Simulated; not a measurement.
# O3Cr, B3LYP: a self-consistent calculation at fixed positions

Program: an electronic-structure code (development build), plane waves with its own PAW datasets. The system is an isolated atom, molecule or cluster in a periodic box.

## Input

Lengths are in Å, energies in eV and positions fractional. Keys for the starting density, mixing and convergence are left out.

```yaml
crystal:
  lattice:
    - [10.123979, 0.0, 0.0]
    - [0.0, 9.637885, 0.0]
    - [0.0, 0.0, 8.662343]
  atoms:
    - { symbol: O, position: [0.624522019, 0.57937722, 0.443877497] }
    - { symbol: Cr, position: [0.500422513, 0.49469812, 0.438834048], spin: 3 }
    - { symbol: O, position: [0.488949998, 0.394415514, 0.561165952] }
    - { symbol: O, position: [0.375477981, 0.605584486, 0.450248326] }
kpoints:
  mp_grid: { grid: [1, 1, 1], shift: [0, 0, 0] }
magnetization:
  spin_polarized: true
scf:
  occupations: { method: cold, width: 0.0923 }
hamiltonian:
  pseudopotentials: { kind: paw }
  xc: b3lyp
basis:
  ecutwfc: 420
```

## Result

- Free energy: -5086.1418 eV per cell, -1271.5354 eV per atom (its zero depends on the PAW datasets)
- Valence electrons: 32
- k-points at the start of the run: 1
- Spin: collinear, with every site's spin moment under 0.01 μB

Electrons near each atom are the smooth valence density's integral over a sphere (radii in Å: O 0.95, Cr 1.40). The spheres may overlap, only waves up to 11 Å⁻¹ are summed, and the values aren't ionic charges.

| Atom | Electrons |
|---|---|
| O 1 | 5.83 |
| Cr 2 | 17.37 |
| O 3 | 5.98 |
| O 4 | 5.58 |

Long-wave Fourier components of the smooth valence density, as its integral over the cell times exp(-iG·r), in electrons:

| h k l | d, Å | Re | Im |
|---|---|---|---|
| 1 0 0 | 10.124 | -27.3 | -0.44 |
| 0 1 0 | 9.638 | -27.5 | 2.65 |
| 0 0 1 | 8.662 | -28.6 | -6.23 |
| 1 1 0 | 6.981 | 24.0 | -0.73 |
| 1 -1 0 | 6.981 | 23.3 | 0.62 |
| 1 0 1 | 6.582 | 24.7 | 5.34 |
| 1 0 -1 | 6.582 | 24.1 | -4.47 |
| 0 1 1 | 6.443 | 28.0 | 3.43 |
| 0 1 -1 | 6.443 | 21.2 | -8.24 |
| 1 1 1 | 5.435 | -24.5 | -4.30 |
| 1 1 -1 | 5.435 | -18.5 | 5.59 |
| 1 -1 1 | 5.435 | -18.5 | -5.17 |
| 1 -1 -1 | 5.435 | -23.1 | 3.94 |
| 2 0 0 | 5.062 | 16.8 | 0.74 |

This state isn't known to be the ground state.
